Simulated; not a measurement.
# Rb4P6, a composed functional: a self-consistent calculation at fixed positions

Program: an electronic-structure code (development build), plane waves with its own PAW datasets. The cell matches entry 1539581 of the Crystallography Open Database, at 1.032 times its volume per atom.

## Input

Lengths are in Å, energies in eV and positions fractional. Keys for the starting density, mixing and convergence are left out.

```yaml
crystal:
  lattice:
    - [-4.870773, 0.0, 4.551983]
    - [4.870773, 0.0, 4.551983]
    - [0.0, 7.390783, 4.551983]
  atoms:
    - { symbol: Rb, position: [0.718, 0.282, 0.0] }
    - { symbol: Rb, position: [0.282, 0.718, 0.0] }
    - { symbol: Rb, position: [0.75, 0.25, 0.5] }
    - { symbol: Rb, position: [0.25, 0.75, 0.5] }
    - { symbol: P, position: [0.1333, 0.1333, 0.147] }
    - { symbol: P, position: [0.2803, 0.2803, 0.853] }
    - { symbol: P, position: [0.8667, 0.8667, 0.853] }
    - { symbol: P, position: [0.7197, 0.7197, 0.147] }
    - { symbol: P, position: [0.8519, 0.8519, 0.2962] }
    - { symbol: P, position: [0.1481, 0.1481, 0.7038] }
kpoints:
  mp_grid: { grid: [2, 2, 1], shift: [0, 0, 0] }
magnetization:
  spin_polarized: false
scf:
  occupations: { method: methfessel_paxton, width: 0.0411 }
hamiltonian:
  pseudopotentials: { kind: paw }
  xc: { preset: r2scan0, exx: 0.09 }
basis:
  ecutwfc: 500
```

## Result

The hybrid ran on the mesh above. Its free energy and density were then corrected to a 3×3×3 mesh, by adding the change that an r2SCAN run showed between the two meshes.

- Free energy: -17671.6830 eV per cell, -1767.1683 eV per atom (its zero depends on the PAW datasets)
- Valence electrons: 66
- k-points at the start of the run: 3
- Spin: not polarised

Electrons near each atom are the smooth valence density's integral over a sphere (radii in Å: Rb 1.40, P 1.39). The spheres may overlap, only waves up to 11 Å⁻¹ are summed, and the values aren't ionic charges.

| Atom | Electrons |
|---|---|
| Rb 1 | 7.47 |
| Rb 2 | 7.47 |
| Rb 3 | 7.46 |
| Rb 4 | 7.46 |
| P 5 | 4.67 |
| P 6 | 4.67 |
| P 7 | 4.67 |
| P 8 | 4.67 |
| P 9 | 4.65 |
| P 10 | 4.65 |

Long-wave Fourier components of the smooth valence density, as its integral over the cell times exp(-iG·r), in electrons:

| h k l | d, Å | Re | Im |
|---|---|---|---|
| 0 0 1 | 7.391 | 7.96 | 0.00 |
| 0 1 0 | 6.066 | 5.69 | 0.00 |
| 0 1 1 | 6.066 | 5.69 | 0.00 |
| 1 0 0 | 6.066 | 5.69 | 0.00 |
| 1 0 1 | 6.066 | 5.69 | 0.00 |
| 1 -1 0 | 4.871 | -3.95 | 0.00 |
| 1 1 1 | 4.552 | -4.87 | 0.00 |
| 1 -1 1 | 4.067 | 5.98 | 0.00 |
| 1 -1 -1 | 4.067 | 5.98 | 0.00 |
| 0 1 2 | 3.959 | -6.99 | 0.00 |
| 0 1 -1 | 3.959 | -6.99 | 0.00 |
| 1 0 2 | 3.959 | -6.99 | 0.00 |
| 1 0 -1 | 3.959 | -6.99 | 0.00 |
| 1 1 0 | 3.876 | 14.2 | 0.00 |

This state isn't known to be the ground state.
